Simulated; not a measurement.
# H7N4Na4, r2SCAN: a self-consistent calculation at fixed positions

Program: an electronic-structure code (development build), plane waves with its own PAW datasets. The cell is a crystal's, with a point defect. It was generated, and needn't be a real material.

## Input

Lengths are in Å, energies in eV and positions fractional. Keys for the starting density, mixing and convergence are left out.

```yaml
crystal:
  lattice:
    - [-4.468754, -0.000784, 4.003906]
    - [4.452182, 0.008143, 3.985509]
    - [-0.003071, 5.190929, 3.99948]
  atoms:
    - { symbol: H, position: [0.322195, 0.406131, 0.89496] }
    - { symbol: H, position: [0.29877, 0.208147, 0.122669] }
    - { symbol: H, position: [0.57711, 0.667737, 0.107509] }
    - { symbol: H, position: [0.792888, 0.711938, 0.879929] }
    - { symbol: H, position: [0.47119, 0.062304, 0.363021] }
    - { symbol: H, position: [0.142882, 0.590618, 0.403794] }
    - { symbol: H, position: [0.979361, 0.560711, 0.609955] }
    - { symbol: "N", position: [0.245056, 0.249078, 0.99275] }
    - { symbol: "N", position: [0.76224, 0.776312, 0.996671] }
    - { symbol: "N", position: [0.515398, 0.010744, 0.513742] }
    - { symbol: "N", position: [0.974283, 0.491548, 0.502329] }
    - { symbol: Na, position: [0.863691, 0.866707, 0.275777] }
    - { symbol: Na, position: [0.143046, 0.140458, 0.704025] }
    - { symbol: Na, position: [0.892927, 0.400831, 0.219558] }
    - { symbol: Na, position: [0.602671, 0.117813, 0.789105] }
kpoints:
  mp_grid: { grid: [4, 4, 4], shift: [0.0, 0.5, 0.0] }
magnetization:
  spin_polarized: true
scf:
  occupations: { method: fermi_dirac }
hamiltonian:
  pseudopotentials: { kind: paw }
  xc: r2scan
total_charge: -1
basis:
  ecutwfc: 500
```

## Result

- Free energy: -7605.0148 eV per cell, -507.0010 eV per atom (its zero depends on the PAW datasets)
- Energy extrapolated to zero smearing: -7605.0144 eV per cell
- Valence electrons: 64
- k-points at the start of the run: 32
- Spin: collinear, with every site's spin moment under 0.01 μB

Electrons near each atom are the smooth valence density's integral over a sphere (radii in Å: H 0.66, N 1.02, Na 1.40). The spheres may overlap, only waves up to 11 Å⁻¹ are summed, and the values aren't ionic charges.

| Atom | Electrons |
|---|---|
| H 1 | 1.44 |
| H 2 | 1.06 |
| H 3 | 1.03 |
| H 4 | 1.12 |
| H 5 | 0.91 |
| H 6 | 1.24 |
| H 7 | 1.11 |
| N 8 | 5.54 |
| N 9 | 5.39 |
| N 10 | 4.88 |
| N 11 | 5.49 |
| Na 12 | 8.42 |
| Na 13 | 8.40 |
| Na 14 | 8.43 |
| Na 15 | 8.45 |

Long-wave Fourier components of the smooth valence density, as its integral over the cell times exp(-iG·r), in electrons:

| h k l | d, Å | Re | Im |
|---|---|---|---|
| 0 0 1 | 5.187 | 0.32 | -0.03 |
| 1 0 1 | 5.170 | 8.13 | -9.74 |
| 1 0 0 | 5.170 | 9.68 | 9.70 |
| 0 1 1 | 5.160 | 10.3 | 9.78 |
| 0 1 0 | 5.148 | 9.01 | -10.2 |
| 1 -1 0 | 4.460 | 0.50 | -1.41 |
| 1 1 1 | 3.995 | -0.52 | 1.10 |
| 1 -1 -1 | 3.385 | 12.1 | 0.77 |
| 1 -1 1 | 3.379 | 13.1 | 1.01 |
| 1 1 2 | 3.168 | -23.4 | 0.84 |
| 1 1 0 | 3.162 | -22.7 | 1.67 |
| 0 1 2 | 2.992 | -10.9 | 10.1 |
| 1 0 2 | 2.992 | -11.5 | -12.2 |
| 1 0 -1 | 2.992 | -12.5 | 11.7 |

This state isn't known to be the ground state.
